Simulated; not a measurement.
# NbCo2Sn, r2SCAN with spin-orbit coupling: a self-consistent calculation at fixed positions

Program: an electronic-structure code (development build), plane waves with its own PAW datasets. The cell is a known structure type with other elements put in, then strained and with its atoms displaced. It was generated, and needn't be a real material.

## Input

Lengths are in Å, energies in eV and positions fractional. Keys for the starting density, mixing and convergence are left out.

```yaml
crystal:
  lattice:
    - [-0.028893, 3.168588, 3.154388]
    - [3.124632, 0.016033, 3.109461]
    - [3.102466, 3.101495, 0.038199]
  atoms:
    - { symbol: Nb, position: [0.501253, 0.522744, 0.51824], spin: 1, spin_axis: [0.70719, 0.70697, 0.00871] }
    - { symbol: Co, position: [0.252014, 0.250247, 0.225011], spin: 3, spin_axis: [0.70719, 0.70697, 0.00871] }
    - { symbol: Co, position: [0.685003, 0.805896, 0.756094], spin: 3, spin_axis: [0.70719, 0.70697, 0.00871] }
    - { symbol: Sn, position: [0.986668, 0.925565, 0.025297] }
kpoints:
  mp_grid: { grid: [5, 5, 5], shift: [0.0, 0.0, 0.0] }
magnetization:
  noncollinear: true
  spin_orbit: true
scf:
  occupations: { method: fermi_dirac }
hamiltonian:
  pseudopotentials: { kind: paw_fr }
  xc: r2scan
basis:
  ecutwfc: 500
```

## Result

- Free energy: -20846.6224 eV per cell, -5211.6556 eV per atom (its zero depends on the PAW datasets)
- Energy extrapolated to zero smearing: -20846.5888 eV per cell
- Valence electrons: 61
- k-points at the start of the run: 125
- Spin: spinor wavefunctions
- Total spin moment of the cell: about (2.0, 2.0, 0.0) μB

Electrons near each atom are the smooth valence density's integral over a sphere (radii in Å: Nb 1.40, Co 1.39, Sn 1.40). The spheres may overlap, only waves up to 11 Å⁻¹ are summed, and the values aren't ionic charges. The spin moments are the program's own, under a smooth weight round each atom that overlaps its neighbours', so an atom can show some of a neighbour's spin and they needn't add up to the total.

| Atom | Electrons | Spin moment (x, y, z), μB |
|---|---|---|
| Nb 1 | 11.43 | 0.06, 0.06, 0.00 |
| Co 2 | 16.85 | 0.95, 0.95, 0.01 |
| Co 3 | 16.86 | 0.93, 0.93, 0.01 |
| Sn 4 | 12.63 | 0.01, 0.01, 0.00 |

Long-wave Fourier components of the smooth valence density, as its integral over the cell times exp(-iG·r), in electrons:

| h k l | d, Å | Re | Im |
|---|---|---|---|
| 1 0 0 | 3.660 | -4.42 | -0.26 |
| 1 1 1 | 3.615 | -0.83 | 5.64 |
| 0 1 0 | 3.590 | 5.08 | 4.56 |
| 0 0 1 | 3.556 | 3.92 | -0.39 |
| 0 1 1 | 3.128 | -9.78 | 3.65 |
| 1 0 1 | 3.126 | -9.32 | -8.09 |
| 1 1 0 | 3.112 | -11.6 | 2.78 |
| 2 1 1 | 2.235 | 29.6 | 7.24 |
| 1 -1 0 | 2.229 | 27.9 | 5.45 |
| 1 0 -1 | 2.208 | 29.6 | 4.60 |
| 1 2 1 | 2.204 | 27.8 | 0.80 |
| 1 1 2 | 2.193 | 29.9 | 2.61 |
| 0 1 -1 | 2.177 | 28.8 | -1.51 |
| 2 0 1 | 1.907 | 6.76 | 3.06 |

This state isn't known to be the ground state.
